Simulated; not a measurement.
# Pb6Zr2Se8, r2SCAN: a self-consistent calculation at fixed positions

Program: an electronic-structure code (development build), plane waves with its own PAW datasets. The cell is a slab in vacuum. It was generated, and needn't be a real material.

## Input

Lengths are in Å, energies in eV and positions fractional. Keys for the starting density, mixing and convergence are left out.

```yaml
crystal:
  lattice:
    - [7.245999, 0.0, 0.0]
    - [0.385015, 8.758541, 0.0]
    - [0.0, 0.0, 23.18329044]
  atoms:
    - { symbol: Pb, position: [0.077157, 0.200059, 0.63089497] }
    - { symbol: Pb, position: [0.616559, 0.940469, 0.62659484] }
    - { symbol: Pb, position: [0.893224, 0.424295, 0.46052653] }
    - { symbol: Pb, position: [0.895804, 0.88564, 0.47488462] }
    - { symbol: Pb, position: [0.333935, 0.199464, 0.46136806] }
    - { symbol: Pb, position: [0.456294, 0.707126, 0.4619081] }
    - { symbol: Zr, position: [0.091297, 0.686049, 0.63335662] }
    - { symbol: Zr, position: [0.580189, 0.436805, 0.61495406] }
    - { symbol: Se, position: [0.050084, 0.146691, 0.36712126] }
    - { symbol: Se, position: [0.764418, 0.657985, 0.55789702] }
    - { symbol: Se, position: [0.299091, 0.450774, 0.55660714] }
    - { symbol: Se, position: [0.556995, 0.955507, 0.36664338] }
    - { symbol: Se, position: [0.595569, 0.388293, 0.38184378] }
    - { symbol: Se, position: [0.248285, 0.88672, 0.55151988] }
    - { symbol: Se, position: [0.779492, 0.239703, 0.56893016] }
    - { symbol: Se, position: [0.088891, 0.723254, 0.38024386] }
kpoints:
  mp_grid: { grid: [3, 2, 1], shift: [0.0, 0.5, 0.0] }
magnetization:
  spin_polarized: false
scf:
  occupations: { method: fermi_dirac }
  lower_state_search: "off"
hamiltonian:
  pseudopotentials: { kind: paw }
  xc: r2scan
efield:
  axis: 3
  dipole_correction: true
basis:
  ecutwfc: 500
```

## Result

- Free energy: -123737.7182 eV per cell, -7733.6074 eV per atom (its zero depends on the PAW datasets)
- Energy extrapolated to zero smearing: -123737.4126 eV per cell
- Valence electrons: 236
- k-points at the start of the run: 3
- Spin: not polarised

Electrons near each atom are the smooth valence density's integral over a sphere (radii in Å: Pb 1.40, Zr 1.40, Se 1.40). The spheres may overlap, only waves up to 11 Å⁻¹ are summed, and the values aren't ionic charges.

| Atom | Electrons |
|---|---|
| Pb 1 | 11.91 |
| Pb 2 | 11.83 |
| Pb 3 | 11.84 |
| Pb 4 | 11.82 |
| Pb 5 | 11.80 |
| Pb 6 | 11.81 |
| Zr 7 | 9.64 |
| Zr 8 | 10.03 |
| Se 9 | 14.63 |
| Se 10 | 15.04 |
| Se 11 | 15.10 |
| Se 12 | 14.62 |
| Se 13 | 14.73 |
| Se 14 | 14.93 |
| Se 15 | 15.18 |
| Se 16 | 14.70 |

Long-wave Fourier components of the smooth valence density, as its integral over the cell times exp(-iG·r), in electrons:

| h k l | d, Å | Re | Im |
|---|---|---|---|
| 0 0 1 | 23.183 | -193 | 1.94 |
| 0 0 2 | 11.592 | 91.6 | -5.81 |
| 0 1 0 | 8.758 | -0.06 | 1.18 |
| 0 1 1 | 8.193 | 2.99 | -12.0 |
| 0 1 -1 | 8.193 | 5.25 | 6.20 |
| 0 0 3 | 7.728 | 10.6 | 12.7 |
| 1 0 0 | 7.239 | 2.99 | 4.53 |
| 0 1 2 | 6.988 | -11.2 | 19.6 |
| 0 1 -2 | 6.988 | -13.2 | -5.53 |
| 1 0 1 | 6.910 | -3.52 | -1.63 |
| 1 0 -1 | 6.910 | 0.61 | -5.50 |
| 1 0 2 | 6.140 | 2.34 | -0.75 |
| 1 0 -2 | 6.140 | -5.41 | 2.40 |
| 0 0 4 | 5.796 | -63.7 | -20.9 |

This state isn't known to be the ground state.
